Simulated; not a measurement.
# Mg7Pd8Eu8, PBE: a self-consistent calculation at fixed positions

Program: an electronic-structure code (development build), plane waves with its own PAW datasets. The cell is a crystal's, with a point defect. It was generated, and needn't be a real material.

## Input

Lengths are in Å, energies in eV and positions fractional. Keys for the starting density, mixing and convergence are left out.

```yaml
crystal:
  lattice:
    - [7.334421, 4.302653, -0.346639]
    - [-7.313145, 4.266224, 0.101335]
    - [-0.25739, -0.241329, 8.709457]
  atoms:
    - { symbol: Mg, position: [0.185272, 0.026024, 0.04443] }
    - { symbol: Mg, position: [0.683245, 0.56969, 0.061647] }
    - { symbol: Mg, position: [0.553495, 0.173213, 0.540445] }
    - { symbol: Mg, position: [0.04632, 0.722238, 0.532166] }
    - { symbol: Mg, position: [0.974999, 0.338218, 0.440476] }
    - { symbol: Mg, position: [0.429428, 0.78813, 0.463256] }
    - { symbol: Mg, position: [0.785388, 0.92116, 0.924885] }
    - { symbol: Pd, position: [0.776462, 0.507052, 0.361423] }
    - { symbol: Pd, position: [0.248181, 0.981206, 0.375914] }
    - { symbol: Pd, position: [0.458147, 0.276358, 0.863983] }
    - { symbol: Pd, position: [0.974214, 0.752975, 0.885148] }
    - { symbol: Pd, position: [0.996492, 0.238226, 0.113179] }
    - { symbol: Pd, position: [0.483518, 0.706898, 0.107106] }
    - { symbol: Pd, position: [0.725255, 0.98325, 0.608213] }
    - { symbol: Pd, position: [0.218208, 0.510437, 0.58103] }
    - { symbol: Eu, position: [0.152508, 0.163973, 0.669997] }
    - { symbol: Eu, position: [0.686611, 0.636702, 0.69967] }
    - { symbol: Eu, position: [0.592969, 0.146847, 0.153427] }
    - { symbol: Eu, position: [0.120578, 0.678671, 0.179174] }
    - { symbol: Eu, position: [0.874284, 0.355554, 0.798951] }
    - { symbol: Eu, position: [0.400975, 0.856141, 0.853885] }
    - { symbol: Eu, position: [0.357481, 0.368603, 0.324483] }
    - { symbol: Eu, position: [0.832011, 0.866503, 0.324492] }
kpoints:
  mp_grid: { grid: [3, 3, 2], shift: [0.0, 0.0, 0.0] }
magnetization:
  spin_polarized: false
scf:
  occupations: { method: fermi_dirac, width: 0.057 }
  lower_state_search: "off"
hamiltonian:
  pseudopotentials: { kind: paw }
  xc: pbe
basis:
  ecutwfc: 420
```

## Result

- Free energy: -139335.2191 eV per cell, -6058.0530 eV per atom (its zero depends on the PAW datasets)
- Energy extrapolated to zero smearing: -139334.1653 eV per cell
- Valence electrons: 350
- k-points at the start of the run: 10
- Spin: not polarised

Electrons near each atom are the smooth valence density's integral over a sphere (radii in Å: Mg 1.40, Pd 1.40, Eu 1.40). The spheres may overlap, only waves up to 11 Å⁻¹ are summed, and the values aren't ionic charges.

| Atom | Electrons |
|---|---|
| Mg 1 | 9.12 |
| Mg 2 | 9.14 |
| Mg 3 | 9.02 |
| Mg 4 | 9.20 |
| Mg 5 | 9.42 |
| Mg 6 | 9.20 |
| Mg 7 | 9.11 |
| Pd 8 | 17.34 |
| Pd 9 | 17.39 |
| Pd 10 | 17.24 |
| Pd 11 | 17.43 |
| Pd 12 | 17.15 |
| Pd 13 | 17.30 |
| Pd 14 | 17.34 |
| Pd 15 | 17.48 |
| Eu 16 | 14.78 |
| Eu 17 | 14.88 |
| Eu 18 | 14.73 |
| Eu 19 | 14.80 |
| Eu 20 | 14.71 |
| Eu 21 | 14.77 |
| Eu 22 | 14.72 |
| Eu 23 | 14.76 |

Long-wave Fourier components of the smooth valence density, as its integral over the cell times exp(-iG·r), in electrons:

| h k l | d, Å | Re | Im |
|---|---|---|---|
| 0 0 1 | 8.687 | -7.75 | -5.85 |
| 1 0 0 | 7.395 | 4.52 | 6.55 |
| 0 1 0 | 7.379 | 3.45 | 14.3 |
| 1 -1 0 | 7.314 | 1.27 | -9.85 |
| 1 0 -1 | 5.864 | 3.30 | 9.56 |
| 1 -1 -1 | 5.768 | 9.34 | -13.7 |
| 0 1 -1 | 5.675 | 4.70 | 1.61 |
| 0 1 1 | 5.574 | 12.6 | 10.3 |
| 1 -1 1 | 5.437 | -1.59 | -6.42 |
| 1 0 1 | 5.424 | -18.5 | 9.23 |
| 0 0 2 | 4.344 | 2.27 | 1.13 |
| 1 1 0 | 4.279 | -18.2 | -5.79 |
| 2 -1 0 | 4.241 | -4.68 | 7.66 |
| 1 -2 0 | 4.232 | -1.72 | 3.97 |

This state isn't known to be the ground state.
